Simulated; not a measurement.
# Fe4O6, PBE: a self-consistent calculation at fixed positions

Program: an electronic-structure code (development build), plane waves with its own PAW datasets. The cell is strained, with displaced atoms. It was generated, and needn't be a real material.

## Input

Lengths are in Å, energies in eV and positions fractional. Keys for the starting density, mixing and convergence are left out.

```yaml
crystal:
  lattice:
    - [0.003013, 5.108362, -0.009438]
    - [3.511124, 0.009867, -4.20068]
    - [-1.351597, -2.547184, -4.205809]
  atoms:
    - { symbol: Fe, position: [0.140036, 0.566721, 0.282484] }
    - { symbol: Fe, position: [0.358615, 0.940846, 0.69452] }
    - { symbol: Fe, position: [0.84996, 0.439571, 0.710647] }
    - { symbol: Fe, position: [0.644796, 0.066202, 0.288506] }
    - { symbol: O, position: [0.56522, 0.243572, 0.506918] }
    - { symbol: O, position: [0.431217, 0.75791, 0.494493] }
    - { symbol: O, position: [0.240674, 0.24848, 0.800975] }
    - { symbol: O, position: [0.940331, 0.251763, 0.186323] }
    - { symbol: O, position: [0.753232, 0.765632, 0.195432] }
    - { symbol: O, position: [0.054911, 0.753843, 0.798955] }
kpoints:
  mp_grid: { grid: [4, 4, 5], shift: [0.0, 0.0, 0.0] }
magnetization:
  spin_polarized: false
scf:
  occupations: { method: fermi_dirac }
  lower_state_search: "off"
hamiltonian:
  pseudopotentials: { kind: paw }
  xc: pbe
basis:
  ecutwfc: 420
```

## Result

- Free energy: -21320.9612 eV per cell, -2132.0961 eV per atom (its zero depends on the PAW datasets)
- Energy extrapolated to zero smearing: -21320.6846 eV per cell
- Valence electrons: 100
- k-points at the start of the run: 42
- Spin: not polarised

Electrons near each atom are the smooth valence density's integral over a sphere (radii in Å: Fe 1.40, O 0.95). The spheres may overlap, only waves up to 11 Å⁻¹ are summed, and the values aren't ionic charges.

| Atom | Electrons |
|---|---|
| Fe 1 | 15.84 |
| Fe 2 | 15.99 |
| Fe 3 | 15.94 |
| Fe 4 | 15.97 |
| O 5 | 5.59 |
| O 6 | 5.61 |
| O 7 | 5.57 |
| O 8 | 5.59 |
| O 9 | 5.58 |
| O 10 | 5.58 |

Long-wave Fourier components of the smooth valence density, as its integral over the cell times exp(-iG·r), in electrons:

| h k l | d, Å | Re | Im |
|---|---|---|---|
| 0 1 0 | 4.626 | 1.18 | -0.09 |
| 1 0 0 | 4.220 | 0.40 | 0.72 |
| 1 0 -1 | 4.214 | 1.63 | 1.18 |
| 0 1 1 | 4.208 | -1.10 | -1.09 |
| 0 0 1 | 3.736 | -16.1 | -0.26 |
| 1 1 0 | 3.733 | -15.9 | 0.43 |
| 1 -1 -1 | 3.720 | -14.9 | 0.39 |
| 1 1 -1 | 2.734 | -34.7 | 1.42 |
| 1 -1 0 | 2.732 | -35.7 | -0.78 |
| 0 2 1 | 2.724 | -33.7 | 0.15 |
| 1 1 1 | 2.557 | 30.1 | 0.86 |
| 2 0 -1 | 2.554 | 29.5 | -0.87 |
| 1 -1 -2 | 2.550 | 28.9 | -1.95 |
| 0 1 -1 | 2.355 | -1.97 | -0.07 |

This state isn't known to be the ground state.
